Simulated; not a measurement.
# AgEr, a composed functional: a self-consistent calculation at fixed positions

Program: an electronic-structure code (development build), plane waves with its own PAW datasets. The cell matches entry 1509303 of the Crystallography Open Database, at 1.042 times its volume per atom.

## Input

Lengths are in Å, energies in eV and positions fractional. Keys for the starting density, mixing and convergence are left out.

```yaml
crystal:
  lattice:
    - [3.622735, 0.0, 0.0]
    - [0.0, 3.622735, 0.0]
    - [0.0, 0.0, 3.622735]
  atoms:
    - { symbol: Ag, position: [0.0, 0.0, 0.0] }
    - { symbol: Er, position: [0.5, 0.5, 0.5] }
kpoints:
  mp_grid: { grid: [5, 5, 5], shift: [0.5, 0.5, 0.5] }
magnetization:
  spin_polarized: false
scf:
  occupations: { method: fermi_dirac, width: 0.0136 }
  lower_state_search: "off"
hamiltonian:
  pseudopotentials: { kind: paw }
  xc: { exchange: rpbe, correlation: pbe }
basis:
  ecutwfc: 420
```

## Result

- Free energy: -19696.6584 eV per cell, -9848.3292 eV per atom (its zero depends on the PAW datasets)
- Energy extrapolated to zero smearing: -19696.6435 eV per cell
- Valence electrons: 41
- k-points at the start of the run: 10
- Spin: not polarised

Electrons near each atom are the smooth valence density's integral over a sphere (radii in Å: Ag 1.40, Er 1.40). The spheres may overlap, only waves up to 11 Å⁻¹ are summed, and the values aren't ionic charges.

| Atom | Electrons |
|---|---|
| Ag 1 | 18.12 |
| Er 2 | 20.00 |

Long-wave Fourier components of the smooth valence density, as its integral over the cell times exp(-iG·r), in electrons:

| h k l | d, Å | Re | Im |
|---|---|---|---|
| 0 0 1 | 3.623 | -1.95 | 0.00 |
| 0 1 0 | 3.623 | -1.95 | 0.00 |
| 1 0 0 | 3.623 | -1.95 | 0.00 |
| 0 1 1 | 2.562 | 24.1 | 0.00 |
| 0 1 -1 | 2.562 | 24.1 | 0.00 |
| 1 0 1 | 2.562 | 24.1 | 0.00 |
| 1 0 -1 | 2.562 | 24.1 | 0.00 |
| 1 1 0 | 2.562 | 24.1 | 0.00 |
| 1 -1 0 | 2.562 | 24.1 | 0.00 |
| 1 1 1 | 2.092 | -2.12 | 0.00 |
| 1 1 -1 | 2.092 | -2.12 | 0.00 |
| 1 -1 1 | 2.092 | -2.12 | 0.00 |
| 1 -1 -1 | 2.092 | -2.12 | 0.00 |
| 0 0 2 | 1.811 | 16.3 | 0.00 |

This state isn't known to be the ground state.
